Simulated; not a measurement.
# La2Si6, a composed functional: a self-consistent calculation at fixed positions

Program: an electronic-structure code (development build), plane waves with its own PAW datasets. The cell is a known structure type with other elements put in, then strained and with its atoms displaced. It was generated, and needn't be a real material.

## Input

Lengths are in Å, energies in eV and positions fractional. Keys for the starting density, mixing and convergence are left out.

```yaml
crystal:
  lattice:
    - [2.078878, 3.517294, 0.060288]
    - [-2.071178, 3.512848, -0.028838]
    - [0.24293, 0.049492, 11.408391]
  atoms:
    - { symbol: La, position: [0.958889, 0.993302, 0.181898] }
    - { symbol: La, position: [0.00413, 0.027919, 0.814193] }
    - { symbol: Si, position: [0.308694, 0.349525, 0.99445] }
    - { symbol: Si, position: [0.676991, 0.63108, 0.999495] }
    - { symbol: Si, position: [0.302034, 0.362313, 0.361456] }
    - { symbol: Si, position: [0.688208, 0.625618, 0.629787] }
    - { symbol: Si, position: [0.351204, 0.29251, 0.580153] }
    - { symbol: Si, position: [0.670367, 0.717834, 0.424001] }
kpoints:
  mp_grid: { grid: [5, 5, 2], shift: [0.5, 0.0, 0.5] }
magnetization:
  spin_polarized: false
scf:
  occupations: { method: fermi_dirac }
  lower_state_search: "off"
hamiltonian:
  pseudopotentials: { kind: paw }
  xc: { exchange: r2scan, correlation: pbesol }
basis:
  ecutwfc: 500
```

## Result

- Free energy: -16400.1124 eV per cell, -2050.0141 eV per atom (its zero depends on the PAW datasets)
- Energy extrapolated to zero smearing: -16400.0569 eV per cell
- Valence electrons: 46
- k-points at the start of the run: 25
- Spin: not polarised

Electrons near each atom are the smooth valence density's integral over a sphere (radii in Å: La 1.40, Si 1.40). The spheres may overlap, only waves up to 11 Å⁻¹ are summed, and the values aren't ionic charges.

| Atom | Electrons |
|---|---|
| La 1 | 8.26 |
| La 2 | 8.27 |
| Si 3 | 3.69 |
| Si 4 | 3.69 |
| Si 5 | 3.52 |
| Si 6 | 3.61 |
| Si 7 | 3.44 |
| Si 8 | 3.46 |

Long-wave Fourier components of the smooth valence density, as its integral over the cell times exp(-iG·r), in electrons:

| h k l | d, Å | Re | Im |
|---|---|---|---|
| 0 0 1 | 11.400 | 4.21 | 0.19 |
| 0 0 2 | 5.700 | -2.50 | -0.15 |
| 0 0 3 | 3.800 | -4.36 | 0.07 |
| 1 0 0 | 3.575 | 5.96 | 1.22 |
| 0 1 0 | 3.569 | 5.04 | -0.91 |
| 1 1 0 | 3.515 | 4.72 | 0.43 |
| 1 0 1 | 3.452 | 5.13 | 0.31 |
| 0 1 -1 | 3.438 | 3.28 | -0.29 |
| 0 1 1 | 3.375 | 4.48 | -0.53 |
| 1 0 -1 | 3.372 | 4.33 | 0.22 |
| 1 1 1 | 3.367 | 8.20 | 0.37 |
| 1 1 -1 | 3.351 | 1.77 | -0.32 |
| 1 0 2 | 3.087 | -5.45 | -0.30 |
| 0 1 -2 | 3.070 | -7.82 | 0.55 |

This state isn't known to be the ground state.
